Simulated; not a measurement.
# Ga2Rh4Y2, PBE: a self-consistent calculation at fixed positions

Program: an electronic-structure code (development build), plane waves with its own PAW datasets. The cell is a known structure type with other elements put in, then strained and with its atoms displaced. It was generated, and needn't be a real material.

## Input

Lengths are in Å, energies in eV and positions fractional. Keys for the starting density, mixing and convergence are left out.

```yaml
crystal:
  lattice:
    - [5.06411, 0.021174, -0.016208]
    - [0.017049, 4.076919, -0.007117]
    - [-0.022144, -0.012076, 6.902656]
  atoms:
    - { symbol: Ga, position: [0.241848, 0.999141, 0.880037] }
    - { symbol: Ga, position: [0.723058, 0.993583, 0.134683] }
    - { symbol: Rh, position: [0.982118, 0.539309, 0.024223] }
    - { symbol: Rh, position: [0.493559, 0.496998, 0.991831] }
    - { symbol: Rh, position: [0.243364, 0.502881, 0.702819] }
    - { symbol: Rh, position: [0.754165, 0.504879, 0.306903] }
    - { symbol: "Y", position: [0.25863, 0.984613, 0.326979] }
    - { symbol: "Y", position: [0.755757, 0.975886, 0.675296] }
kpoints:
  mp_grid: { grid: [4, 5, 3], shift: [0.0, 0.5, 0.0] }
magnetization:
  spin_polarized: false
scf:
  occupations: { method: fermi_dirac }
  lower_state_search: "off"
hamiltonian:
  pseudopotentials: { kind: paw }
  xc: pbe
basis:
  ecutwfc: 420
```

## Result

- Free energy: -40877.4463 eV per cell, -5109.6808 eV per atom (its zero depends on the PAW datasets)
- Energy extrapolated to zero smearing: -40877.3699 eV per cell
- Valence electrons: 116
- k-points at the start of the run: 31
- Spin: not polarised

Electrons near each atom are the smooth valence density's integral over a sphere (radii in Å: Ga 1.40, Rh 1.40, Y 1.40). The spheres may overlap, only waves up to 11 Å⁻¹ are summed, and the values aren't ionic charges.

| Atom | Electrons |
|---|---|
| Ga 1 | 12.69 |
| Ga 2 | 12.79 |
| Rh 3 | 16.79 |
| Rh 4 | 16.78 |
| Rh 5 | 16.49 |
| Rh 6 | 16.60 |
| Y 7 | 8.85 |
| Y 8 | 8.81 |

Long-wave Fourier components of the smooth valence density, as its integral over the cell times exp(-iG·r), in electrons:

| h k l | d, Å | Re | Im |
|---|---|---|---|
| 0 0 1 | 6.902 | 28.9 | -1.96 |
| 1 0 0 | 5.064 | -0.57 | 0.88 |
| 1 0 -1 | 4.096 | -28.8 | -0.38 |
| 0 1 0 | 4.077 | -17.4 | 5.87 |
| 1 0 1 | 4.071 | 26.3 | -0.69 |
| 0 1 -1 | 3.516 | -8.25 | 1.85 |
| 0 1 1 | 3.505 | -7.10 | 2.39 |
| 0 0 2 | 3.451 | -3.34 | -1.04 |
| 1 1 0 | 3.189 | -2.65 | 2.02 |
| 1 -1 0 | 3.163 | -0.46 | -3.87 |
| 1 1 -1 | 2.902 | 15.4 | -1.46 |
| 1 1 1 | 2.887 | -15.8 | 5.43 |
| 1 -1 -1 | 2.877 | 16.5 | -7.36 |
| 1 -1 1 | 2.874 | -15.7 | 0.62 |

This state isn't known to be the ground state.
